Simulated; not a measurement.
# Zr3Bi, BLYP with spin-orbit coupling: a self-consistent calculation at fixed positions

Program: an electronic-structure code (development build), plane waves with its own PAW datasets. The cell is a known structure type with other elements put in, at an estimated volume. It was generated, and needn't be a real material.

## Input

Lengths are in Å, energies in eV and positions fractional. Keys for the starting density, mixing and convergence are left out.

```yaml
crystal:
  lattice:
    - [4.610862, 0.0, 0.0]
    - [0.0, 4.610862, 0.0]
    - [0.0, 0.0, 4.610862]
  atoms:
    - { symbol: Zr, position: [0.0, 0.5, 0.5] }
    - { symbol: Zr, position: [0.5, 0.0, 0.5] }
    - { symbol: Zr, position: [0.5, 0.5, 0.0] }
    - { symbol: Bi, position: [0.0, 0.0, 0.0] }
kpoints:
  mp_grid: { grid: [4, 4, 4], shift: [0.5, 0.5, 0.5] }
magnetization:
  noncollinear: true
  spin_orbit: true
scf:
  occupations: { method: cold, width: 0.0364 }
hamiltonian:
  pseudopotentials: { kind: paw_fr }
  xc: blyp
basis:
  ecutwfc: 420
```

## Result

- Free energy: -25060.1680 eV per cell, -6265.0420 eV per atom (its zero depends on the PAW datasets)
- Energy extrapolated to zero smearing: -25060.1666 eV per cell
- Valence electrons: 51
- k-points at the start of the run: 4
- Spin: spinor wavefunctions, with every site's spin moment under 0.01 μB

Electrons near each atom are the smooth valence density's integral over a sphere (radii in Å: Zr 1.40, Bi 1.40). The spheres may overlap, only waves up to 11 Å⁻¹ are summed, and the values aren't ionic charges.

| Atom | Electrons |
|---|---|
| Zr 1 | 10.05 |
| Zr 2 | 10.05 |
| Zr 3 | 10.05 |
| Bi 4 | 13.08 |

Long-wave Fourier components of the smooth valence density, as its integral over the cell times exp(-iG·r), in electrons:

| h k l | d, Å | Re | Im |
|---|---|---|---|
| 0 0 1 | 4.611 | 2.42 | 0.00 |
| 0 1 0 | 4.611 | 2.42 | 0.00 |
| 1 0 0 | 4.611 | 2.42 | 0.00 |
| 0 1 1 | 3.260 | 2.27 | 0.00 |
| 0 1 -1 | 3.260 | 2.27 | 0.00 |
| 1 0 1 | 3.260 | 2.27 | 0.00 |
| 1 0 -1 | 3.260 | 2.27 | 0.00 |
| 1 1 0 | 3.260 | 2.27 | 0.00 |
| 1 -1 0 | 3.260 | 2.27 | 0.00 |
| 1 1 1 | 2.662 | 22.1 | 0.00 |
| 1 1 -1 | 2.662 | 22.1 | 0.00 |
| 1 -1 1 | 2.662 | 22.1 | 0.00 |
| 1 -1 -1 | 2.662 | 22.1 | 0.00 |
| 0 0 2 | 2.305 | 17.8 | 0.00 |

A later search on this cell and these settings reached a state 3.5 meV per atom lower, so the state above isn't the ground state.
